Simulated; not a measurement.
# BH3, PBE: a self-consistent calculation at fixed positions

Program: an electronic-structure code (development build), plane waves with its own PAW datasets. The system is an isolated atom, molecule or cluster in a periodic box.

## Input

Lengths are in Å, energies in eV and positions fractional. Keys for the starting density, mixing and convergence are left out.

```yaml
crystal:
  lattice:
    - [9.844754, 0.0, 0.0]
    - [0.0, 9.317223, 0.0]
    - [0.0, 0.0, 8.698982]
  atoms:
    - { symbol: B, position: [0.494887408, 0.493156169, 0.50412877], spin: 1.0 }
    - { symbol: H, position: [0.602668485, 0.42727896, 0.558198394], spin: 0.0 }
    - { symbol: H, position: [0.504361186, 0.584548552, 0.441801606], spin: 0.0 }
    - { symbol: H, position: [0.397331515, 0.415451448, 0.507699421], spin: 0.0 }
kpoints:
  mp_grid: { grid: [1, 1, 1], shift: [0.0, 0.0, 0.0] }
magnetization:
  spin_polarized: true
scf:
  occupations: { method: fermi_dirac }
hamiltonian:
  pseudopotentials: { kind: paw }
  xc: pbe
basis:
  ecutwfc: 420
total_charge: -1
```

## Result

- Free energy: -203.9135 eV per cell, -50.9784 eV per atom (its zero depends on the PAW datasets)
- Energy extrapolated to zero smearing: -203.8382 eV per cell
- Valence electrons: 7
- k-points at the start of the run: 1
- Spin: collinear
- Total spin moment of the cell: about 0.5 μB

Electrons near each atom are the smooth valence density's integral over a sphere (radii in Å: B 1.15, H 0.66). The spheres may overlap, only waves up to 11 Å⁻¹ are summed, and the values aren't ionic charges. The spin moments are the program's own, from other spheres that don't overlap.

| Atom | Electrons | Spin moment, μB |
|---|---|---|
| B 1 | 3.30 | 0.03 |
| H 2 | 0.71 | -0.01 |
| H 3 | 0.95 | 0.00 |
| H 4 | 0.78 | -0.01 |

Long-wave Fourier components of the smooth valence density, as its integral over the cell times exp(-iG·r), in electrons:

| h k l | d, Å | Re | Im |
|---|---|---|---|
| 1 0 0 | 9.845 | -5.64 | -0.06 |
| 0 1 0 | 9.317 | -5.65 | -0.59 |
| 0 0 1 | 8.699 | -5.84 | 0.17 |
| 1 1 0 | 6.767 | 4.93 | 0.41 |
| 1 -1 0 | 6.767 | 5.01 | -0.34 |
| 1 0 1 | 6.519 | 4.94 | 0.03 |
| 1 0 -1 | 6.519 | 5.28 | 0.16 |
| 0 1 1 | 6.358 | 5.44 | 0.41 |
| 0 1 -1 | 6.358 | 4.78 | 0.72 |
| 1 1 1 | 5.341 | -4.53 | -0.28 |
| 1 1 -1 | 5.341 | -4.24 | -0.56 |
| 1 -1 1 | 5.341 | -4.06 | 0.27 |
| 1 -1 -1 | 5.341 | -4.95 | 0.31 |
| 2 0 0 | 4.922 | 3.70 | 0.09 |

This state isn't known to be the ground state.
